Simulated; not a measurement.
# Zr4Cu2, a composed functional: a self-consistent calculation at fixed positions

Program: an electronic-structure code (development build), plane waves with its own PAW datasets. The cell matches entry 4310034 of the Crystallography Open Database, at 1.006 times its volume per atom.

## Input

Lengths are in Å, energies in eV and positions fractional. Keys for the starting density, mixing and convergence are left out.

```yaml
crystal:
  lattice:
    - [-5.72019236, 4.0600693, 1.79284272]
    - [5.72019236, -4.0600693, 1.79284272]
    - [3.65024662, 4.0600693, -1.79284272]
  atoms:
    - { symbol: Zr, position: [0.2423, 0.0823, 0.3246] }
    - { symbol: Zr, position: [0.7577, 0.9177, 0.6754] }
    - { symbol: Zr, position: [0.0991, 0.6726, 0.7717] }
    - { symbol: Zr, position: [0.9009, 0.3274, 0.2283] }
    - { symbol: Cu, position: [0.534, 0.381, 0.915] }
    - { symbol: Cu, position: [0.466, 0.619, 0.085] }
kpoints:
  mp_grid: { grid: [6, 5, 4], shift: [0.5, 0.0, 0.0] }
magnetization:
  spin_polarized: false
scf:
  occupations: { method: cold, width: 0.0214 }
  lower_state_search: "off"
hamiltonian:
  pseudopotentials: { kind: paw }
  xc: { exchange: r2scan, correlation: pbe }
basis:
  ecutwfc: 500
```

## Result

- Free energy: -30038.2224 eV per cell, -5006.3704 eV per atom (its zero depends on the PAW datasets)
- Energy extrapolated to zero smearing: -30038.2225 eV per cell
- Valence electrons: 86
- k-points at the start of the run: 60
- Spin: not polarised

Electrons near each atom are the smooth valence density's integral over a sphere (radii in Å: Zr 1.40, Cu 1.40). The spheres may overlap, only waves up to 11 Å⁻¹ are summed, and the values aren't ionic charges.

| Atom | Electrons |
|---|---|
| Zr 1 | 9.69 |
| Zr 2 | 9.69 |
| Zr 3 | 9.82 |
| Zr 4 | 9.82 |
| Cu 5 | 18.61 |
| Cu 6 | 18.61 |

Long-wave Fourier components of the smooth valence density, as its integral over the cell times exp(-iG·r), in electrons:

| h k l | d, Å | Re | Im |
|---|---|---|---|
| 1 -1 0 | 6.968 | 13.1 | 0.00 |
| 0 0 1 | 5.424 | 24.0 | 0.00 |
| 1 -1 -1 | 4.540 | 1.63 | 0.00 |
| 1 -1 1 | 4.060 | 19.1 | 0.00 |
| 2 -2 0 | 3.484 | -8.25 | 0.00 |
| 1 0 -1 | 3.335 | -17.2 | 0.00 |
| 0 1 0 | 3.335 | -17.2 | 0.00 |
| 0 1 -1 | 3.280 | -18.6 | 0.00 |
| 1 0 0 | 3.280 | -18.6 | 0.00 |
| 2 -2 -1 | 3.098 | -0.38 | 0.00 |
| 2 -1 -1 | 2.794 | 13.4 | 0.00 |
| 1 -2 0 | 2.794 | 13.4 | 0.00 |
| 2 -2 1 | 2.789 | -8.85 | 0.00 |
| 0 0 2 | 2.712 | -2.52 | 0.00 |

This state isn't known to be the ground state.
